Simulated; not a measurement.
# B5H9, r2SCAN: a self-consistent calculation at fixed positions

Program: an electronic-structure code (development build), plane waves with its own PAW datasets. The cell is a slab in vacuum. It was generated, and needn't be a real material.

## Input

Lengths are in Å, energies in eV and positions fractional. Keys for the starting density, mixing and convergence are left out.

```yaml
crystal:
  lattice:
    - [5.252577, 0.0, 0.0]
    - [-2.727714, -5.077351, 0.0]
    - [0.0, 0.0, 14.20911]
  atoms:
    - { symbol: B, position: [0.465568, 0.002374, 0.189881] }
    - { symbol: H, position: [0.529229, 0.348599, 0.289626] }
    - { symbol: H, position: [0.527321, 0.334908, 0.060426] }
    - { symbol: H, position: [0.16931, 0.672668, 0.062548] }
    - { symbol: H, position: [0.226302, 0.723713, 0.289319] }
    - { symbol: H, position: [0.681703, 0.015859, 0.167933] }
    - { symbol: B, position: [0.357647, 0.188127, 0.240337] }
    - { symbol: B, position: [0.349447, 0.166508, 0.102267] }
    - { symbol: B, position: [0.170588, 0.790324, 0.120215] }
    - { symbol: B, position: [0.157723, 0.800024, 0.24331] }
    - { symbol: H, position: [0.253297, 0.275253, 0.16525] }
    - { symbol: H, position: [0.088724, 0.000586, 0.075725] }
    - { symbol: H, position: [0.99058, 0.745846, 0.171614] }
    - { symbol: H, position: [0.09365, 0.995894, 0.267853] }
kpoints:
  mp_grid: { grid: [4, 4, 1], shift: [0.0, 0.5, 0.0] }
magnetization:
  spin_polarized: false
scf:
  occupations: { method: gaussian, width: 0.0507 }
  lower_state_search: "off"
hamiltonian:
  pseudopotentials: { kind: paw }
  xc: r2scan
basis:
  ecutwfc: 500
```

## Result

- Free energy: -923.1099 eV per cell, -65.9364 eV per atom (its zero depends on the PAW datasets)
- Energy extrapolated to zero smearing: -923.1099 eV per cell
- Valence electrons: 24
- k-points at the start of the run: 8
- Spin: not polarised

Electrons near each atom are the smooth valence density's integral over a sphere (radii in Å: B 1.15, H 0.66). The spheres may overlap, only waves up to 11 Å⁻¹ are summed, and the values aren't ionic charges.

| Atom | Electrons |
|---|---|
| B 1 | 3.83 |
| H 2 | 0.79 |
| H 3 | 0.82 |
| H 4 | 0.90 |
| H 5 | 1.00 |
| H 6 | 0.82 |
| B 7 | 3.49 |
| B 8 | 3.45 |
| B 9 | 3.72 |
| B 10 | 3.85 |
| H 11 | 0.77 |
| H 12 | 0.72 |
| H 13 | 0.93 |
| H 14 | 0.77 |

Long-wave Fourier components of the smooth valence density, as its integral over the cell times exp(-iG·r), in electrons:

| h k l | d, Å | Re | Im |
|---|---|---|---|
| 0 0 1 | 14.209 | 9.33 | -18.8 |
| 0 0 2 | 7.105 | -8.27 | -10.7 |
| 0 1 0 | 5.077 | 6.49 | 0.28 |
| 0 1 1 | 4.781 | 3.01 | -5.71 |
| 0 1 -1 | 4.781 | 2.15 | 5.38 |
| 0 0 3 | 4.736 | -5.09 | 1.24 |
| 1 -1 0 | 4.703 | -2.63 | -9.91 |
| 1 0 0 | 4.627 | -2.10 | -9.70 |
| 1 -1 1 | 4.465 | -8.53 | -1.43 |
| 1 -1 -1 | 4.465 | 6.72 | -6.08 |
| 1 0 1 | 4.400 | -8.16 | -1.92 |
| 1 0 -1 | 4.400 | 6.84 | -5.51 |
| 0 1 2 | 4.131 | -3.28 | -4.42 |
| 0 1 -2 | 4.131 | -3.31 | 3.28 |

This state isn't known to be the ground state.
